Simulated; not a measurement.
# Tb4C6Li2H2, BLYP: a self-consistent calculation at fixed positions

Program: an electronic-structure code (development build), plane waves with its own PAW datasets. The cell is a known structure type with other elements put in, at an estimated volume. It was generated, and needn't be a real material.

## Input

Lengths are in Å, energies in eV and positions fractional. Keys for the starting density, mixing and convergence are left out.

```yaml
crystal:
  lattice:
    - [6.808909, 0.0, 0.0]
    - [0.0, 6.808909, 0.0]
    - [0.0, 0.0, 3.743723]
  atoms:
    - { symbol: Tb, position: [0.18142, 0.68142, 0.5] }
    - { symbol: Tb, position: [0.31858, 0.18142, 0.5] }
    - { symbol: Tb, position: [0.81858, 0.31858, 0.5] }
    - { symbol: Tb, position: [0.68142, 0.81858, 0.5] }
    - { symbol: C, position: [0.63735, 0.13735, 0.0] }
    - { symbol: C, position: [0.86265, 0.63735, 0.0] }
    - { symbol: C, position: [0.36265, 0.86265, 0.0] }
    - { symbol: C, position: [0.13735, 0.36265, 0.0] }
    - { symbol: C, position: [0.0, 0.5, 0.0] }
    - { symbol: C, position: [0.5, 0.0, 0.0] }
    - { symbol: Li, position: [0.0, 0.0, 0.0] }
    - { symbol: Li, position: [0.5, 0.5, 0.0] }
    - { symbol: H, position: [0.0, 0.0, 0.5] }
    - { symbol: H, position: [0.5, 0.5, 0.5] }
kpoints:
  mp_grid: { grid: [3, 3, 5], shift: [0.0, 0.0, 0.5] }
magnetization:
  spin_polarized: false
scf:
  occupations: { method: fermi_dirac, width: 0.0509 }
  lower_state_search: "off"
hamiltonian:
  pseudopotentials: { kind: paw }
  xc: blyp
basis:
  ecutwfc: 420
```

## Result

- Free energy: -41798.5215 eV per cell, -2985.6087 eV per atom (its zero depends on the PAW datasets)
- Energy extrapolated to zero smearing: -41798.2216 eV per cell
- Valence electrons: 108
- k-points at the start of the run: 9
- Spin: not polarised

Electrons near each atom are the smooth valence density's integral over a sphere (radii in Å: Tb 1.40, C 1.06, Li 1.40, H 0.66). The spheres may overlap, only waves up to 11 Å⁻¹ are summed, and the values aren't ionic charges.

| Atom | Electrons |
|---|---|
| Tb 1 | 17.00 |
| Tb 2 | 17.00 |
| Tb 3 | 17.00 |
| Tb 4 | 17.00 |
| C 5 | 4.21 |
| C 6 | 4.21 |
| C 7 | 4.21 |
| C 8 | 4.21 |
| C 9 | 4.81 |
| C 10 | 4.81 |
| Li 11 | 2.87 |
| Li 12 | 2.87 |
| H 13 | 0.69 |
| H 14 | 0.69 |

Long-wave Fourier components of the smooth valence density, as its integral over the cell times exp(-iG·r), in electrons:

| h k l | d, Å | Re | Im |
|---|---|---|---|
| 1 1 0 | 4.815 | -16.2 | 0.00 |
| 1 -1 0 | 4.815 | -16.2 | 0.00 |
| 0 0 1 | 3.744 | -34.2 | 0.00 |
| 0 2 0 | 3.405 | -24.4 | 0.00 |
| 2 0 0 | 3.405 | -24.4 | 0.00 |
| 1 2 0 | 3.045 | -25.1 | 0.00 |
| 1 -2 0 | 3.045 | 25.1 | 0.00 |
| 2 1 0 | 3.045 | 25.1 | 0.00 |
| 2 -1 0 | 3.045 | -25.1 | 0.00 |
| 1 1 1 | 2.955 | 1.71 | 0.00 |
| 1 1 -1 | 2.955 | 1.71 | 0.00 |
| 1 -1 1 | 2.955 | 1.71 | 0.00 |
| 1 -1 -1 | 2.955 | 1.71 | 0.00 |
| 0 2 1 | 2.519 | 30.7 | 0.00 |

A later search on this cell and these settings reached a state 34 meV per atom lower, so the state above isn't the ground state.
